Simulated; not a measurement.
# Ni2O8Mn3, r2SCAN: a self-consistent calculation at fixed positions

Program: an electronic-structure code (development build), plane waves with its own PAW datasets. The cell is a known structure type with other elements put in, then strained and with its atoms displaced. It was generated, and needn't be a real material.

## Input

Lengths are in Å, energies in eV and positions fractional. Keys for the starting density, mixing and convergence are left out.

```yaml
crystal:
  lattice:
    - [4.832318, 2.804604, 0.002366]
    - [4.837107, -2.812843, 0.002278]
    - [1.128899, -0.001038, -4.769748]
  atoms:
    - { symbol: Ni, position: [0.273927, 0.283991, 0.572537] }
    - { symbol: Ni, position: [0.715075, 0.715818, 0.432828] }
    - { symbol: O, position: [0.349512, 0.89646, 0.630615] }
    - { symbol: O, position: [0.102883, 0.660082, 0.373129] }
    - { symbol: O, position: [0.646056, 0.115401, 0.363025] }
    - { symbol: O, position: [0.886761, 0.350895, 0.623031] }
    - { symbol: O, position: [0.088949, 0.107353, 0.143339] }
    - { symbol: O, position: [0.893554, 0.896044, 0.869224] }
    - { symbol: O, position: [0.39532, 0.409889, 0.894555] }
    - { symbol: O, position: [0.610836, 0.611907, 0.102521] }
    - { symbol: Mn, position: [0.253242, 0.740562, 0.997881] }
    - { symbol: Mn, position: [0.734514, 0.266847, 0.987808] }
    - { symbol: Mn, position: [0.988374, 0.009074, 0.500491] }
kpoints:
  mp_grid: { grid: [4, 4, 4], shift: [0.5, 0.0, 0.5] }
magnetization:
  spin_polarized: false
scf:
  occupations: { method: fermi_dirac }
  lower_state_search: "off"
hamiltonian:
  pseudopotentials: { kind: paw }
  xc: r2scan
basis:
  ecutwfc: 500
```

## Result

- Free energy: -27945.9058 eV per cell, -2149.6851 eV per atom (its zero depends on the PAW datasets)
- Energy extrapolated to zero smearing: -27945.6536 eV per cell
- Valence electrons: 129
- k-points at the start of the run: 32
- Spin: not polarised

Electrons near each atom are the smooth valence density's integral over a sphere (radii in Å: Ni 1.38, O 0.95, Mn 1.40). The spheres may overlap, only waves up to 11 Å⁻¹ are summed, and the values aren't ionic charges.

| Atom | Electrons |
|---|---|
| Ni 1 | 17.81 |
| Ni 2 | 17.89 |
| O 3 | 5.73 |
| O 4 | 5.74 |
| O 5 | 5.72 |
| O 6 | 5.78 |
| O 7 | 5.73 |
| O 8 | 5.71 |
| O 9 | 5.74 |
| O 10 | 5.64 |
| Mn 11 | 15.99 |
| Mn 12 | 16.05 |
| Mn 13 | 16.12 |

Long-wave Fourier components of the smooth valence density, as its integral over the cell times exp(-iG·r), in electrons:

| h k l | d, Å | Re | Im |
|---|---|---|---|
| 0 1 0 | 4.827 | 5.87 | -0.26 |
| 1 0 0 | 4.820 | 7.62 | 1.49 |
| 0 0 1 | 4.770 | -15.1 | 1.18 |
| 1 1 0 | 4.705 | 15.7 | -0.57 |
| 1 1 1 | 3.817 | 35.6 | 1.89 |
| 0 1 1 | 3.613 | 2.84 | 0.49 |
| 1 0 1 | 3.610 | 2.27 | -0.70 |
| 0 1 -1 | 3.209 | -21.4 | 1.72 |
| 1 0 -1 | 3.207 | -21.3 | -0.04 |
| 1 1 -1 | 3.021 | 38.6 | 0.99 |
| 1 -1 0 | 2.809 | 17.1 | 0.97 |
| 1 2 0 | 2.741 | 20.8 | -0.48 |
| 2 1 0 | 2.737 | 22.7 | 1.47 |
| 1 2 1 | 2.614 | -30.5 | -1.10 |

This state isn't known to be the ground state.
